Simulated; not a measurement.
# Fe2O4Ag2, PBE: a self-consistent calculation at fixed positions

Program: an electronic-structure code (development build), plane waves with its own PAW datasets. The cell matches entry 2105341 of the Crystallography Open Database, at 0.978 times its volume per atom.

## Input

Lengths are in Å, energies in eV and positions fractional. Keys for the starting density, mixing and convergence are left out.

```yaml
crystal:
  lattice:
    - [3.01663462, 0.0, 0.0]
    - [-1.50831731, 2.61248102, 0.0]
    - [0.0, 0.0, 12.30377958]
  atoms:
    - { symbol: Fe, position: [0.0, 0.0, 0.0], spin: 4, spin_axis: [0.44721, 0.0, 0.89443] }
    - { symbol: Fe, position: [0.0, 0.0, 0.5], spin: 4, spin_axis: [0.44721, 0.0, -0.89443] }
    - { symbol: O, position: [0.3333, 0.6667, 0.0833] }
    - { symbol: O, position: [0.6666, 0.3333, 0.5833] }
    - { symbol: O, position: [0.3333, 0.6667, 0.4167] }
    - { symbol: O, position: [0.6667, 0.3334, 0.9167] }
    - { symbol: Ag, position: [0.3333, 0.6667, 0.25] }
    - { symbol: Ag, position: [0.6666, 0.3333, 0.75] }
kpoints:
  mp_grid: { grid: [7, 7, 2], shift: [0.0, 0.0, 0.5] }
magnetization:
  noncollinear: true
  spin_orbit: false
scf:
  occupations: { method: gaussian, width: 0.07 }
hamiltonian:
  pseudopotentials: { kind: paw }
  xc: pbe
basis:
  ecutwfc: 420
```

## Result

- Free energy: -26407.9917 eV per cell, -3300.9990 eV per atom (its zero depends on the PAW datasets)
- Energy extrapolated to zero smearing: -26407.9805 eV per cell
- Valence electrons: 94
- k-points at the start of the run: 49
- Spin: spinor wavefunctions
- Total spin moment of the cell: about (0.0, 0.0, 0.0) μB

Electrons near each atom are the smooth valence density's integral over a sphere (radii in Å: Fe 1.40, O 0.95, Ag 1.40). The spheres may overlap, only waves up to 11 Å⁻¹ are summed, and the values aren't ionic charges. The spin moments are the program's own, under a smooth weight round each atom that overlaps its neighbours', so an atom can show some of a neighbour's spin and they needn't add up to the total.

| Atom | Electrons | Spin moment (x, y, z), μB |
|---|---|---|
| Fe 1 | 15.91 | 0.01, 0.00, 3.54 |
| Fe 2 | 15.91 | -0.01, 0.00, -3.54 |
| O 3 | 5.69 | 0.00, 0.00, 0.57 |
| O 4 | 5.69 | 0.00, 0.00, -0.57 |
| O 5 | 5.69 | 0.00, 0.00, -0.57 |
| O 6 | 5.69 | 0.00, 0.00, 0.57 |
| Ag 7 | 18.17 | 0.00, 0.00, 0.00 |
| Ag 8 | 18.17 | 0.00, 0.00, 0.00 |

Long-wave Fourier components of the smooth valence density, as its integral over the cell times exp(-iG·r), in electrons:

| h k l | d, Å | Re | Im |
|---|---|---|---|
| 0 0 2 | 6.152 | 6.05 | 0.00 |
| 0 0 4 | 3.076 | 39.5 | 0.00 |
| 1 0 0 | 2.612 | 1.38 | 0.00 |
| 1 -1 0 | 2.612 | 1.37 | -0.01 |
| 0 1 0 | 2.612 | 1.38 | 0.00 |
| 1 0 1 | 2.555 | -25.9 | -0.01 |
| 1 0 -1 | 2.555 | 25.9 | 0.01 |
| 1 -1 1 | 2.555 | 25.9 | 0.01 |
| 1 -1 -1 | 2.555 | -25.9 | -0.01 |
| 0 1 1 | 2.555 | 25.9 | 0.00 |
| 0 1 -1 | 2.555 | -25.9 | 0.00 |
| 1 0 2 | 2.405 | 26.2 | 0.00 |
| 1 0 -2 | 2.405 | 26.2 | 0.00 |
| 1 -1 2 | 2.405 | 26.2 | 0.00 |

This state isn't known to be the ground state.
